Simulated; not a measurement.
# BaO6Mn2, r2SCAN +U: a self-consistent calculation at fixed positions

Program: an electronic-structure code (development build), plane waves with its own PAW datasets. The cell is a crystal's, with a point defect. It was generated, and needn't be a real material.

## Input

Lengths are in Å, energies in eV and positions fractional. Keys for the starting density, mixing and convergence are left out.

```yaml
crystal:
  lattice:
    - [5.692013, -0.042254, 0.060684]
    - [-2.8826, 5.081257, -0.026923]
    - [0.05122, 0.003333, 4.905811]
  atoms:
    - { symbol: Ba, position: [0.340437, 0.687057, 0.778102] }
    - { symbol: O, position: [0.180355, 0.3216, 0.270017] }
    - { symbol: O, position: [0.834796, 0.161741, 0.734887] }
    - { symbol: O, position: [0.695979, 0.847661, 0.261453] }
    - { symbol: O, position: [0.848521, 0.69084, 0.747166] }
    - { symbol: O, position: [0.153585, 0.836303, 0.238408] }
    - { symbol: O, position: [0.327315, 0.166054, 0.76043] }
    - { symbol: Mn, position: [0.010714, 0.996658, 0.994004], spin: 4.5 }
    - { symbol: Mn, position: [0.007902, 0.987949, 0.508042], spin: 4.5 }
kpoints:
  mp_grid: { grid: [4, 4, 4], shift: [0.5, 0.0, 0.0] }
magnetization:
  spin_polarized: true
scf:
  occupations: { method: fermi_dirac }
  lower_state_search: "off"
hamiltonian:
  pseudopotentials: { kind: paw }
  xc: r2scan
  hubbard:
    projectors: all-electron-ortho-atomic
    sites: [{ species: Mn, l: d, u_eff: 5.41 }]
basis:
  ecutwfc: 500
```

## Result

- Free energy: -17176.2691 eV per cell, -1908.4743 eV per atom (its zero depends on the PAW datasets)
- Energy extrapolated to zero smearing: -17176.2125 eV per cell
- Valence electrons: 76
- k-points at the start of the run: 32
- Spin: collinear
- Total spin moment of the cell: about 4.0 μB

Electrons near each atom are the smooth valence density's integral over a sphere (radii in Å: Ba 1.40, O 0.95, Mn 1.40). The spheres may overlap, only waves up to 11 Å⁻¹ are summed, and the values aren't ionic charges. The spin moments are the program's own, from other spheres that don't overlap.

| Atom | Electrons | Spin moment, μB |
|---|---|---|
| Ba 1 | 7.32 | 0.01 |
| O 2 | 5.40 | -0.91 |
| O 3 | 5.49 | -0.59 |
| O 4 | 5.51 | -0.66 |
| O 5 | 5.60 | -0.42 |
| O 6 | 5.57 | -0.50 |
| O 7 | 5.57 | -0.43 |
| Mn 8 | 15.07 | 3.38 |
| Mn 9 | 15.17 | 3.31 |

Long-wave Fourier components of the smooth valence density, as its integral over the cell times exp(-iG·r), in electrons:

| h k l | d, Å | Re | Im |
|---|---|---|---|
| 0 1 0 | 5.060 | 30.0 | 7.14 |
| 1 -1 0 | 4.992 | 29.0 | 1.73 |
| 1 0 0 | 4.929 | 28.6 | -6.66 |
| 0 0 1 | 4.905 | 0.19 | 7.52 |
| 1 -1 1 | 3.530 | 2.81 | -2.92 |
| 0 1 1 | 3.525 | 3.53 | 0.05 |
| 0 1 -1 | 3.519 | -3.64 | 1.39 |
| 1 0 1 | 3.510 | -4.62 | -3.17 |
| 1 -1 -1 | 3.468 | -4.40 | 1.56 |
| 1 0 -1 | 3.444 | 3.10 | -0.23 |
| 1 -2 0 | 2.921 | 14.5 | -2.46 |
| 1 1 0 | 2.883 | 14.7 | 1.74 |
| 2 -1 0 | 2.845 | 14.1 | -4.07 |
| 0 2 0 | 2.530 | 4.56 | 0.68 |

This state isn't known to be the ground state.
